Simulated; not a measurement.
# SmO6MoBa2, PBE: a self-consistent calculation at fixed positions

Program: an electronic-structure code (development build), plane waves with its own PAW datasets. The cell is strained, with displaced atoms. It was generated, and needn't be a real material.

## Input

Lengths are in Å, energies in eV and positions fractional. Keys for the starting density, mixing and convergence are left out.

```yaml
crystal:
  lattice:
    - [0.048405, 5.793401, -0.004855]
    - [5.83377, 0.048405, -0.00867]
    - [2.947239, 2.924348, -4.210269]
  atoms:
    - { symbol: Sm, position: [0.485295, 0.522407, 0.97722] }
    - { symbol: O, position: [0.244864, 0.225331, 0.516807] }
    - { symbol: O, position: [0.754229, 0.764602, 0.469603] }
    - { symbol: Mo, position: [0.000576, 0.025747, 0.980692] }
    - { symbol: Ba, position: [0.752644, 0.236205, 0.5099] }
    - { symbol: Ba, position: [0.246796, 0.74656, 0.496428] }
    - { symbol: O, position: [0.234541, 0.232355, 0.004202] }
    - { symbol: O, position: [0.23536, 0.759269, 0.982098] }
    - { symbol: O, position: [0.734364, 0.787601, 0.011857] }
    - { symbol: O, position: [0.787893, 0.237273, 0.991195] }
kpoints:
  mp_grid: { grid: [4, 4, 4], shift: [0.5, 0.5, 0.0] }
magnetization:
  spin_polarized: false
scf:
  occupations: { method: fermi_dirac }
  lower_state_search: "off"
hamiltonian:
  pseudopotentials: { kind: paw }
  xc: pbe
basis:
  ecutwfc: 420
```

## Result

- Free energy: -28511.0408 eV per cell, -2851.1041 eV per atom (its zero depends on the PAW datasets)
- Energy extrapolated to zero smearing: -28510.6743 eV per cell
- Valence electrons: 86
- k-points at the start of the run: 32
- Spin: not polarised

Electrons near each atom are the smooth valence density's integral over a sphere (radii in Å: Sm 1.40, O 0.95, Mo 1.40, Ba 1.40). The spheres may overlap, only waves up to 11 Å⁻¹ are summed, and the values aren't ionic charges.

| Atom | Electrons |
|---|---|
| Sm 1 | 14.32 |
| O 2 | 5.71 |
| O 3 | 5.71 |
| Mo 4 | 13.90 |
| Ba 5 | 7.40 |
| Ba 6 | 7.40 |
| O 7 | 5.76 |
| O 8 | 5.78 |
| O 9 | 5.72 |
| O 10 | 5.84 |

Long-wave Fourier components of the smooth valence density, as its integral over the cell times exp(-iG·r), in electrons:

| h k l | d, Å | Re | Im |
|---|---|---|---|
| 0 1 1 | 4.799 | 1.41 | -0.57 |
| 0 1 0 | 4.786 | 2.83 | 0.04 |
| 1 0 1 | 4.774 | 1.61 | -1.50 |
| 1 0 0 | 4.766 | 0.82 | -1.29 |
| 0 0 1 | 4.204 | 20.5 | 2.93 |
| 1 1 1 | 4.145 | 20.6 | 1.45 |
| 1 -1 0 | 4.077 | 20.2 | 6.86 |
| 1 1 2 | 2.956 | 13.6 | 3.17 |
| 1 1 0 | 2.947 | 13.7 | -2.44 |
| 1 -1 -1 | 2.928 | 13.5 | 4.77 |
| 1 -1 1 | 2.925 | 13.0 | 5.55 |
| 0 2 1 | 2.917 | 13.9 | -0.62 |
| 2 0 1 | 2.896 | 13.4 | 3.10 |
| 0 1 2 | 2.529 | -0.69 | -0.95 |

This state isn't known to be the ground state.
